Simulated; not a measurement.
# H8Ba4, a composed functional: a self-consistent calculation at fixed positions

Program: an electronic-structure code (development build), plane waves with its own PAW datasets. The cell is disordered. It was generated, and needn't be a real material.

## Input

Lengths are in Å, energies in eV and positions fractional. Keys for the starting density, mixing and convergence are left out.

```yaml
crystal:
  lattice:
    - [5.952887, 0.222031, 0.174297]
    - [-1.138808, 6.672997, -0.344972]
    - [-0.303479, -0.430857, 5.837083]
  atoms:
    - { symbol: H, position: [0.01436, 0.285846, 0.383215] }
    - { symbol: H, position: [0.383251, 0.540174, 0.296775] }
    - { symbol: H, position: [0.218925, 0.379308, 0.069891] }
    - { symbol: H, position: [0.669655, 0.800564, 0.555431] }
    - { symbol: Ba, position: [0.87624, 0.025936, 0.909265] }
    - { symbol: Ba, position: [0.317935, 0.680516, 0.831866] }
    - { symbol: Ba, position: [0.803343, 0.540602, 0.179598] }
    - { symbol: Ba, position: [0.445762, 0.068796, 0.404439] }
    - { symbol: H, position: [0.44609, 0.19887, 0.000456] }
    - { symbol: H, position: [0.902199, 0.569337, 0.615793] }
    - { symbol: H, position: [0.456431, 0.455246, 0.491917] }
    - { symbol: H, position: [0.545783, 0.383506, 0.717658] }
kpoints:
  mp_grid: { grid: [3, 3, 3], shift: [0.5, 0.5, 0.0] }
magnetization:
  spin_polarized: false
scf:
  occupations: { method: gaussian, width: 0.0334 }
  lower_state_search: "off"
hamiltonian:
  pseudopotentials: { kind: paw }
  xc: { exchange: { rpbe: 0.61, pbe: 0.39 }, correlation: pbesol }
basis:
  ecutwfc: 420
```

## Result

- Free energy: -23990.5320 eV per cell, -1999.2110 eV per atom (its zero depends on the PAW datasets)
- Energy extrapolated to zero smearing: -23990.5296 eV per cell
- Valence electrons: 48
- k-points at the start of the run: 14
- Spin: not polarised

Electrons near each atom are the smooth valence density's integral over a sphere (radii in Å: H 0.66, Ba 1.40). The spheres may overlap, only waves up to 11 Å⁻¹ are summed, and the values aren't ionic charges.

| Atom | Electrons |
|---|---|
| H 1 | 0.57 |
| H 2 | 0.55 |
| H 3 | 0.58 |
| H 4 | 0.63 |
| Ba 5 | 7.38 |
| Ba 6 | 7.40 |
| Ba 7 | 7.39 |
| Ba 8 | 7.37 |
| H 9 | 0.57 |
| H 10 | 0.58 |
| H 11 | 0.56 |
| H 12 | 0.59 |

Long-wave Fourier components of the smooth valence density, as its integral over the cell times exp(-iG·r), in electrons:

| h k l | d, Å | Re | Im |
|---|---|---|---|
| 0 1 0 | 6.671 | -0.02 | 2.54 |
| 1 0 0 | 5.902 | -4.12 | 2.36 |
| 0 0 1 | 5.817 | 4.66 | -0.57 |
| 1 -1 0 | 4.754 | -2.89 | -0.11 |
| 0 1 -1 | 4.668 | 3.14 | -0.35 |
| 1 0 -1 | 4.231 | 2.81 | 1.72 |
| 1 1 0 | 4.148 | 0.17 | 0.49 |
| 0 1 1 | 4.147 | -6.05 | 5.27 |
| 1 0 1 | 4.060 | 10.3 | 3.06 |
| 1 -1 1 | 3.778 | -6.29 | 5.63 |
| 1 -1 -1 | 3.592 | 10.9 | 3.66 |
| 1 1 -1 | 3.555 | 12.2 | -8.41 |
| 0 2 0 | 3.335 | 7.22 | -8.11 |
| 1 1 1 | 3.224 | 2.14 | 10.3 |

This state isn't known to be the ground state.
